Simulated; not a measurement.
# Au2Mg2, HSE06: a self-consistent calculation at fixed positions

Program: an electronic-structure code (development build), plane waves with its own PAW datasets. The cell is strained, with displaced atoms. It was generated, and needn't be a real material.

## Input

Lengths are in Å, energies in eV and positions fractional. Keys for the starting density, mixing and convergence are left out.

```yaml
crystal:
  lattice:
    - [3.316409, -0.006366, -3.353954]
    - [0.001724, 3.314714, 0.00809]
    - [3.253182, 0.009815, 3.290728]
  atoms:
    - { symbol: Au, position: [0.984645, 0.004823, 0.058076] }
    - { symbol: Au, position: [0.448642, 0.953237, 0.5025] }
    - { symbol: Mg, position: [0.99207, 0.584119, 0.468686] }
    - { symbol: Mg, position: [0.537384, 0.490711, 0.99044] }
kpoints:
  mp_grid: { grid: [2, 3, 2], shift: [0, 0, 0] }
magnetization:
  spin_polarized: false
scf:
  occupations: { method: fermi_dirac }
hamiltonian:
  pseudopotentials: { kind: paw }
  xc: hse06
basis:
  ecutwfc: 420
```

## Result

The hybrid ran on the mesh above. Its free energy and density were then corrected to a 4×5×4 mesh, by adding the change that a PBE run showed between the two meshes.

- Free energy: -30154.2190 eV per cell, -7538.5547 eV per atom (its zero depends on the PAW datasets)
- Valence electrons: 58
- k-points at the start of the run: 8
- Spin: not polarised

Electrons near each atom are the smooth valence density's integral over a sphere (radii in Å: Au 1.40, Mg 1.40). The spheres may overlap, only waves up to 11 Å⁻¹ are summed, and the values aren't ionic charges.

| Atom | Electrons |
|---|---|
| Au 1 | 17.97 |
| Au 2 | 17.92 |
| Mg 3 | 9.31 |
| Mg 4 | 9.03 |

Long-wave Fourier components of the smooth valence density, as its integral over the cell times exp(-iG·r), in electrons:

| h k l | d, Å | Re | Im |
|---|---|---|---|
| 1 0 0 | 4.716 | 0.95 | -1.04 |
| 0 0 1 | 4.627 | -0.88 | -6.39 |
| 1 0 -1 | 3.322 | 9.04 | 13.3 |
| 0 1 0 | 3.315 | 11.2 | 6.69 |
| 1 0 1 | 3.284 | 9.86 | -0.06 |
| 1 -1 0 | 2.715 | 0.72 | -4.59 |
| 1 1 0 | 2.708 | 2.62 | -3.48 |
| 0 1 1 | 2.700 | -0.72 | -10.0 |
| 0 1 -1 | 2.689 | -1.80 | -4.24 |
| 2 0 0 | 2.358 | 27.8 | 4.91 |
| 1 -1 -1 | 2.352 | 28.6 | 4.80 |
| 1 1 -1 | 2.341 | 26.2 | 3.60 |
| 1 1 1 | 2.334 | 28.0 | -0.07 |
| 1 -1 1 | 2.332 | 28.0 | 0.95 |

This state isn't known to be the ground state.
